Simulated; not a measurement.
# Se2O8H4, PBE: a self-consistent calculation at fixed positions

Program: an electronic-structure code (development build), plane waves with its own PAW datasets. The cell is a known structure type with other elements put in, at an estimated volume. It was generated, and needn't be a real material.

## Input

Lengths are in Å, energies in eV and positions fractional. Keys for the starting density, mixing and convergence are left out.

```yaml
crystal:
  lattice:
    - [0.0, 4.787524, 0.0]
    - [4.170223, -2.393762, 0.0]
    - [-0.986305, 2.393762, -8.128576]
  atoms:
    - { symbol: Se, position: [0.0745, 0.75, 0.75] }
    - { symbol: Se, position: [0.9255, 0.25, 0.25] }
    - { symbol: O, position: [0.75852, 0.50352, 0.82208] }
    - { symbol: O, position: [0.07708, 0.99648, 0.67792] }
    - { symbol: O, position: [0.24148, 0.49648, 0.17792] }
    - { symbol: O, position: [0.92292, 0.00352, 0.32208] }
    - { symbol: O, position: [0.2825, 0.9076, 0.8892] }
    - { symbol: O, position: [0.2641, 0.5924, 0.6108] }
    - { symbol: O, position: [0.7175, 0.0924, 0.1108] }
    - { symbol: O, position: [0.7359, 0.4076, 0.3892] }
    - { symbol: H, position: [0.478419, 0.114689, 0.863773] }
    - { symbol: H, position: [0.227503, 0.385311, 0.636227] }
    - { symbol: H, position: [0.521581, 0.885311, 0.136227] }
    - { symbol: H, position: [0.772497, 0.614689, 0.363773] }
kpoints:
  mp_grid: { grid: [5, 4, 3], shift: [0.0, 0.0, 0.5] }
magnetization:
  spin_polarized: false
scf:
  occupations: { method: fermi_dirac }
  lower_state_search: "off"
hamiltonian:
  pseudopotentials: { kind: paw }
  xc: pbe
basis:
  ecutwfc: 420
```

## Result

- Free energy: -15525.3812 eV per cell, -1108.9558 eV per atom (its zero depends on the PAW datasets)
- Energy extrapolated to zero smearing: -15525.3812 eV per cell
- Valence electrons: 84
- k-points at the start of the run: 31
- Spin: not polarised

Electrons near each atom are the smooth valence density's integral over a sphere (radii in Å: Se 1.40, O 0.95, H 0.66). The spheres may overlap, only waves up to 11 Å⁻¹ are summed, and the values aren't ionic charges.

| Atom | Electrons |
|---|---|
| Se 1 | 20.97 |
| Se 2 | 20.97 |
| O 3 | 6.13 |
| O 4 | 6.13 |
| O 5 | 6.13 |
| O 6 | 6.13 |
| O 7 | 6.11 |
| O 8 | 6.11 |
| O 9 | 6.11 |
| O 10 | 6.11 |
| H 11 | 0.98 |
| H 12 | 0.98 |
| H 13 | 0.98 |
| H 14 | 0.98 |

Long-wave Fourier components of the smooth valence density, as its integral over the cell times exp(-iG·r), in electrons:

| h k l | d, Å | Re | Im |
|---|---|---|---|
| 1 0 0 | 4.075 | 27.5 | 0.00 |
| 1 -1 1 | 4.075 | 27.5 | 0.00 |
| 0 0 2 | 4.064 | -33.9 | 0.00 |
| 1 0 1 | 3.959 | 14.3 | 0.00 |
| 1 -1 0 | 3.959 | -14.3 | 0.00 |
| 0 1 -1 | 3.883 | 35.6 | 0.00 |
| 0 1 1 | 3.521 | -24.2 | 0.00 |
| 1 0 -1 | 3.392 | -23.7 | 0.00 |
| 1 -1 2 | 3.392 | 23.7 | 0.00 |
| 1 0 2 | 3.200 | -37.0 | 0.00 |
| 1 -1 -1 | 3.200 | -37.0 | 0.00 |
| 1 0 -2 | 2.636 | -12.1 | 0.00 |
| 1 -1 3 | 2.636 | -12.1 | 0.00 |
| 1 0 3 | 2.486 | 14.0 | 0.00 |

This state isn't known to be the ground state.
